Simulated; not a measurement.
# Rb2F8Au2N, a composed functional: a self-consistent calculation at fixed positions

Program: an electronic-structure code (development build), plane waves with its own PAW datasets. The cell is a crystal's, with a point defect. It was generated, and needn't be a real material.

## Input

Lengths are in Å, energies in eV and positions fractional. Keys for the starting density, mixing and convergence are left out.

```yaml
crystal:
  lattice:
    - [-0.038287, 6.448863, 0.024736]
    - [6.290641, -0.038287, -0.115769]
    - [3.237169, 3.181573, -6.197253]
  atoms:
    - { symbol: Rb, position: [0.254627, 0.252838, 0.493113] }
    - { symbol: Rb, position: [0.748727, 0.756727, 0.494497] }
    - { symbol: F, position: [0.782565, 0.282371, 0.765125] }
    - { symbol: F, position: [0.280082, 0.457766, 0.767278] }
    - { symbol: F, position: [0.453525, 0.955449, 0.76273] }
    - { symbol: F, position: [0.95488, 0.781358, 0.764284] }
    - { symbol: F, position: [0.719364, 0.546381, 0.237338] }
    - { symbol: F, position: [0.218525, 0.715852, 0.238632] }
    - { symbol: F, position: [0.037223, 0.215982, 0.242202] }
    - { symbol: F, position: [0.540371, 0.049523, 0.233242] }
    - { symbol: Au, position: [0.501771, 0.003684, 0.999115] }
    - { symbol: Au, position: [0.998556, 0.50524, 0.000982] }
    - { symbol: "N", position: [0.713767, 0.216401, 0.532637] }
kpoints:
  mp_grid: { grid: [3, 3, 3], shift: [0.5, 0.0, 0.0] }
magnetization:
  spin_polarized: false
scf:
  occupations: { method: cold, width: 0.0143 }
  lower_state_search: "off"
hamiltonian:
  pseudopotentials: { kind: paw }
  xc:
    exchange: { pbe: { weight: 1.0, kappa: 1.188, mu: 0.1155 } }
    correlation: pbesol
total_charge: 1
basis:
  ecutwfc: 420
```

## Result

- Free energy: -39190.8951 eV per cell, -3014.6842 eV per atom (its zero depends on the PAW datasets)
- Energy extrapolated to zero smearing: -39190.8952 eV per cell
- Valence electrons: 116
- k-points at the start of the run: 14
- Spin: not polarised

Electrons near each atom are the smooth valence density's integral over a sphere (radii in Å: Rb 1.40, F 0.96, Au 1.40, N 1.02). The spheres may overlap, only waves up to 11 Å⁻¹ are summed, and the values aren't ionic charges.

| Atom | Electrons |
|---|---|
| Rb 1 | 7.45 |
| Rb 2 | 7.45 |
| F 3 | 6.56 |
| F 4 | 6.57 |
| F 5 | 6.53 |
| F 6 | 6.60 |
| F 7 | 6.55 |
| F 8 | 6.58 |
| F 9 | 6.57 |
| F 10 | 6.58 |
| Au 11 | 17.65 |
| Au 12 | 17.63 |
| N 13 | 3.99 |

Long-wave Fourier components of the smooth valence density, as its integral over the cell times exp(-iG·r), in electrons:

| h k l | d, Å | Re | Im |
|---|---|---|---|
| 0 0 1 | 6.149 | 18.8 | 0.22 |
| 1 0 0 | 5.728 | -0.94 | 4.48 |
| 1 0 1 | 5.694 | 0.20 | -3.91 |
| 0 1 1 | 5.682 | -0.58 | 4.48 |
| 0 1 0 | 5.517 | 0.85 | -3.95 |
| 1 -1 0 | 4.528 | -35.0 | -0.76 |
| 1 1 1 | 4.475 | -34.7 | 0.17 |
| 1 -1 -1 | 3.702 | -34.8 | -0.03 |
| 1 1 2 | 3.655 | -34.5 | 0.94 |
| 1 -1 1 | 3.593 | -34.3 | -1.83 |
| 1 1 0 | 3.583 | -33.9 | 2.82 |
| 0 1 2 | 3.492 | -0.02 | -3.50 |
| 1 0 -1 | 3.471 | 1.26 | -2.76 |
| 1 0 2 | 3.448 | 0.58 | 4.04 |

This state isn't known to be the ground state.
